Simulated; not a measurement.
# RbF3VO2La2Br2, r2SCAN: a self-consistent calculation at fixed positions

Program: an electronic-structure code (development build), plane waves with its own PAW datasets. The cell is a stack of two films. It was generated, and needn't be a real material.

## Input

Lengths are in Å, energies in eV and positions fractional. Keys for the starting density, mixing and convergence are left out.

```yaml
crystal:
  lattice:
    - [4.081623, -0.015113, -0.035765]
    - [-0.015113, 4.191279, 0.043098]
    - [-0.101397, 0.122188, 11.502491]
  atoms:
    - { symbol: Rb, position: [0.92242, 0.78901, 0.264225] }
    - { symbol: F, position: [0.406726, 0.288988, 0.268486] }
    - { symbol: F, position: [0.381441, 0.79747, 0.088274] }
    - { symbol: F, position: [0.896547, 0.292343, 0.094808] }
    - { symbol: V, position: [0.401438, 0.323222, 0.089146] }
    - { symbol: O, position: [0.079889, 0.492446, 0.68346] }
    - { symbol: O, position: [0.582244, 0.001834, 0.685225] }
    - { symbol: La, position: [0.576893, 0.517022, 0.790153] }
    - { symbol: La, position: [0.084882, 0.033138, 0.589322] }
    - { symbol: Br, position: [0.579457, 0.503415, 0.459429] }
    - { symbol: Br, position: [0.083894, 0.986029, 0.9099] }
kpoints:
  mp_grid: { grid: [5, 4, 2], shift: [0.5, 0.0, 0.0] }
magnetization:
  spin_polarized: true
scf:
  occupations: { method: gaussian, width: 0.0244 }
hamiltonian:
  pseudopotentials: { kind: paw }
  xc: r2scan
basis:
  ecutwfc: 500
```

## Result

- Free energy: -27894.5270 eV per cell, -2535.8661 eV per atom (its zero depends on the PAW datasets)
- Energy extrapolated to zero smearing: -27894.5270 eV per cell
- Valence electrons: 91
- k-points at the start of the run: 22
- Spin: collinear
- Total spin moment of the cell: about 3.0 μB

Electrons near each atom are the smooth valence density's integral over a sphere (radii in Å: Rb 1.40, F 0.96, V 1.40, O 0.95, La 1.40, Br 1.40). The spheres may overlap, only waves up to 11 Å⁻¹ are summed, and the values aren't ionic charges. The spin moments are the program's own, from other spheres that don't overlap.

| Atom | Electrons | Spin moment, μB |
|---|---|---|
| Rb 1 | 7.52 | 0.00 |
| F 2 | 6.74 | 0.02 |
| F 3 | 6.78 | 0.04 |
| F 4 | 6.78 | 0.04 |
| V 5 | 12.20 | 2.09 |
| O 6 | 5.77 | 0.00 |
| O 7 | 5.77 | 0.00 |
| La 8 | 8.23 | 0.02 |
| La 9 | 8.31 | 0.00 |
| Br 10 | 6.22 | 0.00 |
| Br 11 | 6.21 | -0.01 |

Long-wave Fourier components of the smooth valence density, as its integral over the cell times exp(-iG·r), in electrons:

| h k l | d, Å | Re | Im |
|---|---|---|---|
| 0 0 1 | 11.499 | 9.02 | -1.55 |
| 0 0 2 | 5.750 | -7.22 | -23.4 |
| 0 1 0 | 4.191 | -4.50 | -9.88 |
| 1 0 0 | 4.081 | -8.04 | -7.22 |
| 0 1 1 | 3.964 | -7.14 | -2.28 |
| 0 1 -1 | 3.911 | 3.48 | -8.77 |
| 1 0 -1 | 3.867 | -1.74 | -10.4 |
| 0 0 3 | 3.833 | 3.64 | -11.2 |
| 1 0 1 | 3.825 | -8.41 | -0.88 |
| 0 1 2 | 3.421 | -5.52 | -4.38 |
| 1 0 -2 | 3.356 | 8.35 | -5.10 |
| 0 1 -2 | 3.353 | 11.7 | -0.91 |
| 1 0 2 | 3.301 | -5.66 | -2.79 |
| 1 -1 0 | 2.934 | 9.12 | -5.47 |

This state isn't known to be the ground state.
